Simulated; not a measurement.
# AlW, r2SCAN: a self-consistent calculation at fixed positions

Program: an electronic-structure code (development build), plane waves with its own PAW datasets. The cell is a known structure type with other elements put in, at an estimated volume. It was generated, and needn't be a real material.

## Input

Lengths are in Å, energies in eV and positions fractional. Keys for the starting density, mixing and convergence are left out.

```yaml
crystal:
  lattice:
    - [0.0, 2.39991975, 2.39991975]
    - [2.39991975, 0.0, 2.39991975]
    - [2.39991975, 2.39991975, 0.0]
  atoms:
    - { symbol: Al, position: [0.0, 0.0, 0.0] }
    - { symbol: W, position: [0.5, 0.5, 0.5] }
kpoints:
  mp_grid: { grid: [6, 6, 6], shift: [0.0, 0.0, 0.0] }
magnetization:
  spin_polarized: false
scf:
  occupations: { method: fermi_dirac }
  lower_state_search: "off"
hamiltonian:
  pseudopotentials: { kind: paw }
  xc: r2scan
basis:
  ecutwfc: 500
```

## Result

- Free energy: -10935.0416 eV per cell, -5467.5208 eV per atom (its zero depends on the PAW datasets)
- Energy extrapolated to zero smearing: -10935.0115 eV per cell
- Valence electrons: 17
- k-points at the start of the run: 16
- Spin: not polarised

Electrons near each atom are the smooth valence density's integral over a sphere (radii in Å: Al 1.40, W 1.40). The spheres may overlap, only waves up to 11 Å⁻¹ are summed, and the values aren't ionic charges.

| Atom | Electrons |
|---|---|
| Al 1 | 3.43 |
| W 2 | 12.89 |

Long-wave Fourier components of the smooth valence density, as its integral over the cell times exp(-iG·r), in electrons:

| h k l | d, Å | Re | Im |
|---|---|---|---|
| 0 0 1 | 2.771 | -6.32 | 0.00 |
| 0 1 0 | 2.771 | -6.32 | 0.00 |
| 1 0 0 | 2.771 | -6.32 | 0.00 |
| 1 1 1 | 2.771 | -6.32 | 0.00 |
| 0 1 1 | 2.400 | 5.53 | 0.00 |
| 1 0 1 | 2.400 | 5.53 | 0.00 |
| 1 1 0 | 2.400 | 5.53 | 0.00 |
| 1 2 1 | 1.697 | 2.48 | 0.00 |
| 2 1 1 | 1.697 | 2.48 | 0.00 |
| 0 1 -1 | 1.697 | 2.48 | 0.00 |
| 1 0 -1 | 1.697 | 2.48 | 0.00 |
| 1 1 2 | 1.697 | 2.48 | 0.00 |
| 1 -1 0 | 1.697 | 2.48 | 0.00 |
| 0 1 2 | 1.447 | -1.78 | 0.00 |

This state isn't known to be the ground state.
